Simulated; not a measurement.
# Cr2O8S2, a composed functional +U: a self-consistent calculation at fixed positions

Program: an electronic-structure code (development build), plane waves with its own PAW datasets. The cell is a known structure type with other elements put in, at an estimated volume. It was generated, and needn't be a real material.

## Input

Lengths are in Å, energies in eV and positions fractional. Keys for the starting density, mixing and convergence are left out.

```yaml
crystal:
  lattice:
    - [2.60873241, 3.96851145, 0.0]
    - [2.60873241, -3.96851145, 0.0]
    - [0.0, 0.0, -6.41479918]
  atoms:
    - { symbol: Cr, position: [0.0, 0.0, 0.0], spin: 3.0 }
    - { symbol: Cr, position: [0.0, 0.0, 0.5], spin: 3.0 }
    - { symbol: O, position: [0.25, 0.75, 0.98] }
    - { symbol: O, position: [0.75, 0.25, 0.48] }
    - { symbol: O, position: [0.75, 0.25, 0.02] }
    - { symbol: O, position: [0.25, 0.75, 0.52] }
    - { symbol: S, position: [0.35, 0.65, 0.75] }
    - { symbol: S, position: [0.65, 0.35, 0.25] }
    - { symbol: O, position: [0.722, 0.778, 0.75] }
    - { symbol: O, position: [0.278, 0.222, 0.25] }
    - { symbol: O, position: [0.778, 0.722, 0.25] }
    - { symbol: O, position: [0.222, 0.278, 0.75] }
kpoints:
  mp_grid: { grid: [4, 4, 3], shift: [0.0, 0.0, 0.0] }
magnetization:
  spin_polarized: true
scf:
  occupations: { method: gaussian, width: 0.1487 }
  lower_state_search: "off"
hamiltonian:
  pseudopotentials: { kind: paw }
  xc:
    exchange: { pbe: { weight: 1.0, kappa: 1.12, mu: 0.1087 } }
    correlation: { lda: 1.0 }
  hubbard:
    projectors: all-electron-ortho-atomic
    sites: [{ species: Cr, l: d, u_eff: 1.7 }]
basis:
  ecutwfc: 420
```

## Result

- Free energy: -13045.0289 eV per cell, -1087.0857 eV per atom (its zero depends on the PAW datasets)
- Energy extrapolated to zero smearing: -13045.0073 eV per cell
- Valence electrons: 88
- k-points at the start of the run: 14
- Spin: collinear
- Total spin moment of the cell: about 7.3 μB

Electrons near each atom are the smooth valence density's integral over a sphere (radii in Å: Cr 1.40, O 0.95, S 1.32). The spheres may overlap, only waves up to 11 Å⁻¹ are summed, and the values aren't ionic charges. The spin moments are the program's own, from other spheres that don't overlap.

| Atom | Electrons | Spin moment, μB |
|---|---|---|
| Cr 1 | 13.66 | 2.85 |
| Cr 2 | 13.66 | 2.85 |
| O 3 | 5.70 | 0.00 |
| O 4 | 5.70 | 0.00 |
| O 5 | 5.70 | 0.00 |
| O 6 | 5.70 | 0.00 |
| S 7 | 7.38 | 0.04 |
| S 8 | 7.38 | 0.04 |
| O 9 | 5.81 | 0.00 |
| O 10 | 5.81 | 0.00 |
| O 11 | 5.81 | 0.00 |
| O 12 | 5.81 | 0.00 |

Long-wave Fourier components of the smooth valence density, as its integral over the cell times exp(-iG·r), in electrons:

| h k l | d, Å | Re | Im |
|---|---|---|---|
| 0 1 0 | 4.360 | 18.1 | 0.00 |
| 1 0 0 | 4.360 | 18.1 | 0.00 |
| 1 -1 0 | 3.969 | 18.1 | 0.00 |
| 0 1 1 | 3.606 | -7.17 | 0.00 |
| 0 1 -1 | 3.606 | 7.17 | 0.00 |
| 1 0 1 | 3.606 | 7.17 | 0.00 |
| 1 0 -1 | 3.606 | -7.17 | 0.00 |
| 1 -1 1 | 3.375 | -11.6 | 0.00 |
| 1 -1 -1 | 3.375 | 11.6 | 0.00 |
| 0 0 2 | 3.207 | 13.9 | 0.00 |
| 1 1 0 | 2.609 | 20.1 | 0.00 |
| 0 1 2 | 2.584 | 18.9 | 0.00 |
| 0 1 -2 | 2.584 | 18.9 | 0.00 |
| 1 0 2 | 2.584 | 18.9 | 0.00 |

This state isn't known to be the ground state.
